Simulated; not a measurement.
# KCl, PBE: a self-consistent calculation at fixed positions

Program: an electronic-structure code (development build), plane waves with its own PAW datasets. The cell matches entry 9008651 of the Crystallography Open Database, at 0.970 times its volume per atom.

## Input

Lengths are in Å, energies in eV and positions fractional. Keys for the starting density, mixing and convergence are left out.

```yaml
crystal:
  lattice:
    - [0.0, 3.11481042, 3.11481042]
    - [3.11481042, 0.0, 3.11481042]
    - [3.11481042, 3.11481042, 0.0]
  atoms:
    - { symbol: K, position: [0.0, 0.0, 0.0] }
    - { symbol: Cl, position: [0.5, 0.5, 0.5] }
kpoints:
  mp_grid: { grid: [5, 5, 5], shift: [0.0, 0.0, 0.0] }
magnetization:
  spin_polarized: false
scf:
  occupations: { method: fermi_dirac }
hamiltonian:
  pseudopotentials: { kind: paw }
  xc: pbe
basis:
  ecutwfc: 420
```

## Result

- Free energy: -2621.2076 eV per cell, -1310.6038 eV per atom (its zero depends on the PAW datasets)
- Energy extrapolated to zero smearing: -2621.2076 eV per cell
- Valence electrons: 16
- k-points at the start of the run: 10
- Spin: not polarised

Electrons near each atom are the smooth valence density's integral over a sphere (radii in Å: K 1.40, Cl 1.28). The spheres may overlap, only waves up to 11 Å⁻¹ are summed, and the values aren't ionic charges.

| Atom | Electrons |
|---|---|
| K 1 | 7.84 |
| Cl 2 | 6.24 |

Long-wave Fourier components of the smooth valence density, as its integral over the cell times exp(-iG·r), in electrons:

| h k l | d, Å | Re | Im |
|---|---|---|---|
| 0 0 1 | 3.597 | 1.38 | 0.00 |
| 0 1 0 | 3.597 | 1.38 | 0.00 |
| 1 0 0 | 3.597 | 1.38 | 0.00 |
| 1 1 1 | 3.597 | 1.38 | 0.00 |
| 0 1 1 | 3.115 | 9.01 | 0.00 |
| 1 0 1 | 3.115 | 9.01 | 0.00 |
| 1 1 0 | 3.115 | 9.01 | 0.00 |
| 0 1 -1 | 2.203 | 5.34 | 0.00 |
| 1 0 -1 | 2.203 | 5.34 | 0.00 |
| 1 1 2 | 2.203 | 5.34 | 0.00 |
| 1 2 1 | 2.203 | 5.34 | 0.00 |
| 1 -1 0 | 2.203 | 5.34 | 0.00 |
| 2 1 1 | 2.203 | 5.34 | 0.00 |
| 1 1 -1 | 1.878 | 1.55 | 0.00 |

This state isn't known to be the ground state.
